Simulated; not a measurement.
# ZnCu2S4, r2SCAN: a self-consistent calculation at fixed positions

Program: an electronic-structure code (development build), plane waves with its own PAW datasets. The cell is a known structure type with other elements put in, then strained and with its atoms displaced. It was generated, and needn't be a real material.

## Input

Lengths are in Å, energies in eV and positions fractional. Keys for the starting density, mixing and convergence are left out.

```yaml
crystal:
  lattice:
    - [0.00023, 5.208551, 0.051111]
    - [5.336885, 0.00023, 0.016994]
    - [2.652843, 2.557128, -4.79181]
  atoms:
    - { symbol: Zn, position: [0.009799, 0.983131, 0.013131] }
    - { symbol: Cu, position: [0.983428, 0.483317, 0.016188] }
    - { symbol: Cu, position: [0.507288, 0.002005, 0.006331] }
    - { symbol: S, position: [0.34636, 0.348848, 0.774278] }
    - { symbol: S, position: [0.641522, 0.132138, 0.22689] }
    - { symbol: S, position: [0.893187, 0.87702, 0.759442] }
    - { symbol: S, position: [0.115147, 0.658318, 0.233916] }
kpoints:
  mp_grid: { grid: [4, 4, 4], shift: [0.0, 0.5, 0.5] }
magnetization:
  spin_polarized: false
scf:
  occupations: { method: gaussian, width: 0.0103 }
  lower_state_search: "off"
hamiltonian:
  pseudopotentials: { kind: paw }
  xc: r2scan
basis:
  ecutwfc: 500
```

## Result

- Free energy: -20209.7127 eV per cell, -2887.1018 eV per atom (its zero depends on the PAW datasets)
- Energy extrapolated to zero smearing: -20209.7125 eV per cell
- Valence electrons: 74
- k-points at the start of the run: 32
- Spin: not polarised

Electrons near each atom are the smooth valence density's integral over a sphere (radii in Å: Zn 1.40, Cu 1.40, S 1.32). The spheres may overlap, only waves up to 11 Å⁻¹ are summed, and the values aren't ionic charges.

| Atom | Electrons |
|---|---|
| Zn 1 | 12.79 |
| Cu 2 | 19.26 |
| Cu 3 | 19.25 |
| S 4 | 5.48 |
| S 5 | 5.60 |
| S 6 | 5.43 |
| S 7 | 5.68 |

Long-wave Fourier components of the smooth valence density, as its integral over the cell times exp(-iG·r), in electrons:

| h k l | d, Å | Re | Im |
|---|---|---|---|
| 0 0 1 | 4.825 | 45.7 | -3.20 |
| 0 1 0 | 4.683 | 11.2 | -0.94 |
| 0 1 1 | 4.657 | 10.9 | -1.06 |
| 1 0 0 | 4.621 | 11.3 | 1.50 |
| 1 0 1 | 4.546 | 10.9 | 0.25 |
| 1 -1 0 | 3.727 | -22.1 | -2.07 |
| 1 1 1 | 3.727 | -21.8 | -0.69 |
| 1 1 0 | 2.977 | -20.0 | 8.22 |
| 1 -1 -1 | 2.963 | -20.2 | -12.3 |
| 1 -1 1 | 2.936 | -20.9 | 10.2 |
| 1 1 2 | 2.924 | -20.3 | -8.92 |
| 0 1 -1 | 2.763 | 7.67 | -1.23 |
| 1 0 -1 | 2.761 | 6.93 | 2.81 |
| 0 1 2 | 2.747 | 7.65 | -0.89 |

This state isn't known to be the ground state.
